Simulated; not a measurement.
# Ga4Ca2Al4, PBE: a self-consistent calculation at fixed positions

Program: an electronic-structure code (development build), plane waves with its own PAW datasets. The cell is strained, with displaced atoms. It was generated, and needn't be a real material.

## Input

Lengths are in Å, energies in eV and positions fractional. Keys for the starting density, mixing and convergence are left out.

```yaml
crystal:
  lattice:
    - [0.020327, 8.533355, -0.009068]
    - [4.264937, 0.010164, -0.013973]
    - [2.15554, 2.144258, -5.535988]
  atoms:
    - { symbol: Ga, position: [0.186307, 0.372122, 0.273322] }
    - { symbol: Ga, position: [0.695271, 0.416785, 0.221647] }
    - { symbol: Ga, position: [0.26083, 0.584356, 0.776212] }
    - { symbol: Ga, position: [0.775095, 0.624909, 0.777519] }
    - { symbol: Ca, position: [0.021485, 0.048781, 0.976151] }
    - { symbol: Ca, position: [0.548965, 0.034115, 0.918615] }
    - { symbol: Al, position: [0.42766, 0.305107, 0.399461] }
    - { symbol: Al, position: [0.865712, 0.363923, 0.490828] }
    - { symbol: Al, position: [0.123717, 0.677689, 0.518318] }
    - { symbol: Al, position: [0.656753, 0.747795, 0.515597] }
kpoints:
  mp_grid: { grid: [3, 5, 3], shift: [0.0, 0.0, 0.0] }
magnetization:
  spin_polarized: false
scf:
  occupations: { method: fermi_dirac }
  lower_state_search: "off"
hamiltonian:
  pseudopotentials: { kind: paw }
  xc: pbe
basis:
  ecutwfc: 420
```

## Result

- Free energy: -20914.7684 eV per cell, -2091.4768 eV per atom (its zero depends on the PAW datasets)
- Energy extrapolated to zero smearing: -20914.7170 eV per cell
- Valence electrons: 84
- k-points at the start of the run: 23
- Spin: not polarised

Electrons near each atom are the smooth valence density's integral over a sphere (radii in Å: Ga 1.40, Ca 1.40, Al 1.40). The spheres may overlap, only waves up to 11 Å⁻¹ are summed, and the values aren't ionic charges.

| Atom | Electrons |
|---|---|
| Ga 1 | 12.28 |
| Ga 2 | 12.44 |
| Ga 3 | 12.14 |
| Ga 4 | 12.55 |
| Ca 5 | 8.46 |
| Ca 6 | 8.53 |
| Al 7 | 2.24 |
| Al 8 | 2.34 |
| Al 9 | 2.35 |
| Al 10 | 2.41 |

Long-wave Fourier components of the smooth valence density, as its integral over the cell times exp(-iG·r), in electrons:

| h k l | d, Å | Re | Im |
|---|---|---|---|
| 1 0 0 | 7.955 | 1.90 | 2.69 |
| 1 0 1 | 5.583 | -1.32 | 2.36 |
| 0 0 1 | 5.527 | 12.0 | 4.37 |
| 0 1 1 | 3.988 | -14.2 | 2.91 |
| 2 0 1 | 3.983 | -7.69 | -5.85 |
| 2 0 0 | 3.978 | -23.3 | -15.5 |
| 0 1 0 | 3.970 | -21.2 | -3.35 |
| 1 0 -1 | 3.922 | 0.71 | 4.69 |
| 1 1 1 | 3.771 | -2.25 | -4.16 |
| 1 -1 0 | 3.749 | 3.15 | 1.45 |
| 1 -1 -1 | 3.389 | 2.69 | 2.10 |
| 1 1 0 | 3.384 | -4.26 | 0.27 |
| 2 1 1 | 3.023 | 42.1 | 2.64 |
| 2 -1 0 | 3.009 | 43.6 | 7.37 |

This state isn't known to be the ground state.
